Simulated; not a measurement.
# Ba4Br8, r2SCAN: a self-consistent calculation at fixed positions

Program: an electronic-structure code (development build), plane waves with its own PAW datasets. The cell is a crystal's, with a point defect. It was generated, and needn't be a real material.

## Input

Lengths are in Å, energies in eV and positions fractional. Keys for the starting density, mixing and convergence are left out.

```yaml
crystal:
  lattice:
    - [8.231279, -0.01648, -0.028081]
    - [-0.009869, 4.963777, 0.028664]
    - [-0.033655, 0.057368, 9.756363]
  atoms:
    - { symbol: Ba, position: [0.992586, 0.239367, 0.821654] }
    - { symbol: Br, position: [0.453802, 0.746622, 0.308775] }
    - { symbol: Br, position: [0.549558, 0.208332, 0.661168] }
    - { symbol: Br, position: [0.952705, 0.723976, 0.189588] }
    - { symbol: Ba, position: [0.253181, 0.21682, 0.112348] }
    - { symbol: Br, position: [0.254124, 0.72033, 0.609629] }
    - { symbol: Ba, position: [0.696549, 0.240415, 0.398741] }
    - { symbol: Ba, position: [0.734048, 0.733123, 0.904975] }
    - { symbol: Br, position: [0.1389, 0.221544, 0.420757] }
    - { symbol: Br, position: [0.316526, 0.741965, 0.915818] }
    - { symbol: Br, position: [0.631489, 0.213698, 0.084135] }
    - { symbol: Br, position: [0.842201, 0.776774, 0.549408] }
kpoints:
  mp_grid: { grid: [3, 4, 2], shift: [0.5, 0.5, 0.0] }
magnetization:
  spin_polarized: false
scf:
  occupations: { method: fermi_dirac }
  lower_state_search: "off"
hamiltonian:
  pseudopotentials: { kind: paw }
  xc: r2scan
basis:
  ecutwfc: 500
```

## Result

- Free energy: -46221.0670 eV per cell, -3851.7556 eV per atom (its zero depends on the PAW datasets)
- Energy extrapolated to zero smearing: -46220.9982 eV per cell
- Valence electrons: 96
- k-points at the start of the run: 12
- Spin: not polarised

Electrons near each atom are the smooth valence density's integral over a sphere (radii in Å: Ba 1.40, Br 1.40). The spheres may overlap, only waves up to 11 Å⁻¹ are summed, and the values aren't ionic charges.

| Atom | Electrons |
|---|---|
| Ba 1 | 7.31 |
| Br 2 | 6.12 |
| Br 3 | 6.11 |
| Br 4 | 6.06 |
| Ba 5 | 7.34 |
| Br 6 | 6.00 |
| Ba 7 | 7.38 |
| Ba 8 | 7.36 |
| Br 9 | 6.06 |
| Br 10 | 6.13 |
| Br 11 | 6.19 |
| Br 12 | 6.14 |

Long-wave Fourier components of the smooth valence density, as its integral over the cell times exp(-iG·r), in electrons:

| h k l | d, Å | Re | Im |
|---|---|---|---|
| 0 0 1 | 9.756 | 1.14 | -1.78 |
| 1 0 0 | 8.231 | -1.10 | 2.98 |
| 1 0 -1 | 6.312 | 1.33 | -4.58 |
| 1 0 1 | 6.270 | -1.94 | 1.00 |
| 0 1 0 | 4.963 | 3.53 | -1.67 |
| 0 0 2 | 4.878 | 4.44 | 1.80 |
| 0 1 1 | 4.445 | -4.55 | 0.78 |
| 0 1 -1 | 4.403 | 3.09 | 1.76 |
| 1 -1 0 | 4.258 | -1.95 | -0.15 |
| 1 1 0 | 4.243 | -0.29 | 1.50 |
| 1 0 -2 | 4.209 | 4.29 | -0.46 |
| 1 0 2 | 4.184 | -5.94 | 4.08 |
| 2 0 0 | 4.115 | -8.87 | -2.73 |
| 1 -1 -1 | 3.922 | 7.26 | 2.13 |

This state isn't known to be the ground state.
